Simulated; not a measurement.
# Hf2B2F8, RPBE: a self-consistent calculation at fixed positions

Program: an electronic-structure code (development build), plane waves with its own PAW datasets. The cell is a slab in vacuum. It was generated, and needn't be a real material.

## Input

Lengths are in Å, energies in eV and positions fractional. Keys for the starting density, mixing and convergence are left out.

```yaml
crystal:
  lattice:
    - [5.65992, 0.0, 0.0]
    - [-1.567816, -5.318933, 0.0]
    - [0.0, 0.0, 12.917274]
  atoms:
    - { symbol: Hf, position: [0.819076, 0.684548, 0.046974] }
    - { symbol: Hf, position: [0.655761, 0.849824, 0.309505] }
    - { symbol: B, position: [0.030126, 0.488178, 0.218943] }
    - { symbol: B, position: [0.409128, 0.055407, 0.144718] }
    - { symbol: F, position: [0.190233, 0.001645, 0.073757] }
    - { symbol: F, position: [0.84789, 0.671322, 0.225156] }
    - { symbol: F, position: [0.532132, 0.347253, 0.084534] }
    - { symbol: F, position: [0.053539, 0.464436, 0.099568] }
    - { symbol: F, position: [0.284623, 0.580037, 0.279036] }
    - { symbol: F, position: [0.399521, 0.087847, 0.273807] }
    - { symbol: F, position: [0.937637, 0.23051, 0.284385] }
    - { symbol: F, position: [0.624404, 0.893469, 0.12918] }
kpoints:
  mp_grid: { grid: [4, 4, 1], shift: [0.0, 0.0, 0.0] }
magnetization:
  spin_polarized: false
scf:
  occupations: { method: fermi_dirac }
  lower_state_search: "off"
hamiltonian:
  pseudopotentials: { kind: paw }
  xc: rpbe
basis:
  ecutwfc: 420
```

## Result

- Free energy: -38257.9675 eV per cell, -3188.1640 eV per atom (its zero depends on the PAW datasets)
- Energy extrapolated to zero smearing: -38257.6766 eV per cell
- Valence electrons: 114
- k-points at the start of the run: 10
- Spin: not polarised

Electrons near each atom are the smooth valence density's integral over a sphere (radii in Å: Hf 1.40, B 1.15, F 0.96). The spheres may overlap, only waves up to 11 Å⁻¹ are summed, and the values aren't ionic charges.

| Atom | Electrons |
|---|---|
| Hf 1 | 23.89 |
| Hf 2 | 23.90 |
| B 3 | 3.43 |
| B 4 | 3.16 |
| F 5 | 6.76 |
| F 6 | 6.83 |
| F 7 | 6.71 |
| F 8 | 6.75 |
| F 9 | 6.74 |
| F 10 | 6.69 |
| F 11 | 6.72 |
| F 12 | 6.77 |

Long-wave Fourier components of the smooth valence density, as its integral over the cell times exp(-iG·r), in electrons:

| h k l | d, Å | Re | Im |
|---|---|---|---|
| 0 0 1 | 12.917 | 36.9 | -78.4 |
| 0 0 2 | 6.459 | -16.2 | -19.0 |
| 1 0 0 | 5.429 | -2.27 | 32.6 |
| 0 1 0 | 5.319 | 3.13 | 33.6 |
| 1 0 1 | 5.005 | 30.3 | 17.8 |
| 1 0 -1 | 5.005 | -7.72 | 3.62 |
| 0 1 1 | 4.918 | 8.16 | 3.77 |
| 0 1 -1 | 4.918 | -31.4 | 18.9 |
| 1 -1 0 | 4.486 | 14.4 | 1.65 |
| 0 0 3 | 4.306 | 30.2 | -7.12 |
| 1 -1 1 | 4.238 | 24.7 | -32.0 |
| 1 -1 -1 | 4.238 | -3.96 | -24.2 |
| 1 0 2 | 4.156 | 12.7 | -7.96 |
| 1 0 -2 | 4.156 | 11.9 | 12.1 |

This state isn't known to be the ground state.
